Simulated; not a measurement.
# Hf4Si4Te4, r2SCAN: a self-consistent calculation at fixed positions

Program: an electronic-structure code (development build), plane waves with its own PAW datasets. The cell is a slab in vacuum. It was generated, and needn't be a real material.

## Input

Lengths are in Å, energies in eV and positions fractional. Keys for the starting density, mixing and convergence are left out.

```yaml
crystal:
  lattice:
    - [9.533849, 0.0, 0.0]
    - [-0.005359, -3.613906, 0.0]
    - [0.0, 0.0, 23.1552405]
  atoms:
    - { symbol: Hf, position: [0.216631, 0.530879, 0.36708753] }
    - { symbol: Hf, position: [0.178484, 0.476582, 0.55358887] }
    - { symbol: Hf, position: [0.796033, 0.957295, 0.497954] }
    - { symbol: Hf, position: [0.782118, 0.025133, 0.63291247] }
    - { symbol: Si, position: [0.991964, 0.961184, 0.39503535] }
    - { symbol: Si, position: [0.016346, 0.013082, 0.55888932] }
    - { symbol: Si, position: [0.969224, 0.416545, 0.47166526] }
    - { symbol: Si, position: [0.997211, 0.492911, 0.62716561] }
    - { symbol: Te, position: [0.622878, 0.515474, 0.3923155] }
    - { symbol: Te, position: [0.630849, 0.498605, 0.55442685] }
    - { symbol: Te, position: [0.376242, 0.019391, 0.47620452] }
    - { symbol: Te, position: [0.320004, 0.008988, 0.62863566] }
kpoints:
  mp_grid: { grid: [2, 5, 1], shift: [0.0, 0.5, 0.0] }
magnetization:
  spin_polarized: false
scf:
  occupations: { method: fermi_dirac }
  lower_state_search: "off"
hamiltonian:
  pseudopotentials: { kind: paw }
  xc: r2scan
efield:
  axis: 3
  dipole_correction: true
  amplitude: -0.186
basis:
  ecutwfc: 500
```

## Result

- Free energy: -93463.2565 eV per cell, -7788.6047 eV per atom (its zero depends on the PAW datasets)
- Energy extrapolated to zero smearing: -93463.1183 eV per cell
- Valence electrons: 184
- k-points at the start of the run: 6
- Spin: not polarised

Electrons near each atom are the smooth valence density's integral over a sphere (radii in Å: Hf 1.40, Si 1.40, Te 1.40). The spheres may overlap, only waves up to 11 Å⁻¹ are summed, and the values aren't ionic charges.

| Atom | Electrons |
|---|---|
| Hf 1 | 23.57 |
| Hf 2 | 24.44 |
| Hf 3 | 24.26 |
| Hf 4 | 23.91 |
| Si 5 | 3.14 |
| Si 6 | 4.17 |
| Si 7 | 3.67 |
| Si 8 | 3.58 |
| Te 9 | 13.92 |
| Te 10 | 14.33 |
| Te 11 | 14.02 |
| Te 12 | 14.13 |

Long-wave Fourier components of the smooth valence density, as its integral over the cell times exp(-iG·r), in electrons:

| h k l | d, Å | Re | Im |
|---|---|---|---|
| 0 0 1 | 23.155 | -152 | 13.9 |
| 0 0 2 | 11.578 | 76.0 | -22.0 |
| 1 0 0 | 9.534 | 3.93 | -0.66 |
| 1 0 1 | 8.816 | -19.2 | 2.74 |
| 1 0 -1 | 8.816 | 13.4 | -6.56 |
| 0 0 3 | 7.718 | -2.09 | 22.8 |
| 1 0 2 | 7.360 | 19.4 | -0.42 |
| 1 0 -2 | 7.360 | -17.8 | 15.9 |
| 1 0 3 | 5.999 | -3.93 | -3.03 |
| 1 0 -3 | 5.999 | 3.99 | -22.8 |
| 0 0 4 | 5.789 | -31.7 | -19.4 |
| 1 0 4 | 4.948 | -16.0 | 5.04 |
| 1 0 -4 | 4.948 | 18.9 | 24.2 |
| 2 0 0 | 4.767 | -70.0 | -7.36 |

This state isn't known to be the ground state.
